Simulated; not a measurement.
# SrS, PBE: a self-consistent calculation at fixed positions

Program: an electronic-structure code (development build), plane waves with its own PAW datasets. The cell is a known structure type with other elements put in, at an estimated volume. It was generated, and needn't be a real material.

## Input

Lengths are in Å, energies in eV and positions fractional. Keys for the starting density, mixing and convergence are left out.

```yaml
crystal:
  lattice:
    - [0.0, 3.016303, 3.016303]
    - [3.016303, 0.0, 3.016303]
    - [3.016303, 3.016303, 0.0]
  atoms:
    - { symbol: Sr, position: [0.0, 0.0, 0.0] }
    - { symbol: S, position: [0.5, 0.5, 0.5] }
kpoints:
  mp_grid: { grid: [5, 5, 5], shift: [0.0, 0.0, 0.0] }
magnetization:
  spin_polarized: false
scf:
  occupations: { method: fermi_dirac }
  lower_state_search: "off"
hamiltonian:
  pseudopotentials: { kind: paw }
  xc: pbe
basis:
  ecutwfc: 420
```

## Result

- Free energy: -4450.6122 eV per cell, -2225.3061 eV per atom (its zero depends on the PAW datasets)
- Energy extrapolated to zero smearing: -4450.6122 eV per cell
- Valence electrons: 16
- k-points at the start of the run: 10
- Spin: not polarised

Electrons near each atom are the smooth valence density's integral over a sphere (radii in Å: Sr 1.40, S 1.32). The spheres may overlap, only waves up to 11 Å⁻¹ are summed, and the values aren't ionic charges.

| Atom | Electrons |
|---|---|
| Sr 1 | 8.04 |
| S 2 | 5.37 |

Long-wave Fourier components of the smooth valence density, as its integral over the cell times exp(-iG·r), in electrons:

| h k l | d, Å | Re | Im |
|---|---|---|---|
| 0 0 1 | 3.483 | 2.03 | 0.00 |
| 0 1 0 | 3.483 | 2.03 | 0.00 |
| 1 0 0 | 3.483 | 2.03 | 0.00 |
| 1 1 1 | 3.483 | 2.03 | 0.00 |
| 0 1 1 | 3.016 | 7.42 | 0.00 |
| 1 0 1 | 3.016 | 7.42 | 0.00 |
| 1 1 0 | 3.016 | 7.42 | 0.00 |
| 0 1 -1 | 2.133 | 3.71 | 0.00 |
| 1 0 -1 | 2.133 | 3.71 | 0.00 |
| 1 1 2 | 2.133 | 3.71 | 0.00 |
| 1 2 1 | 2.133 | 3.71 | 0.00 |
| 1 -1 0 | 2.133 | 3.71 | 0.00 |
| 2 1 1 | 2.133 | 3.71 | 0.00 |
| 1 1 -1 | 1.819 | 1.39 | 0.00 |

This state isn't known to be the ground state.
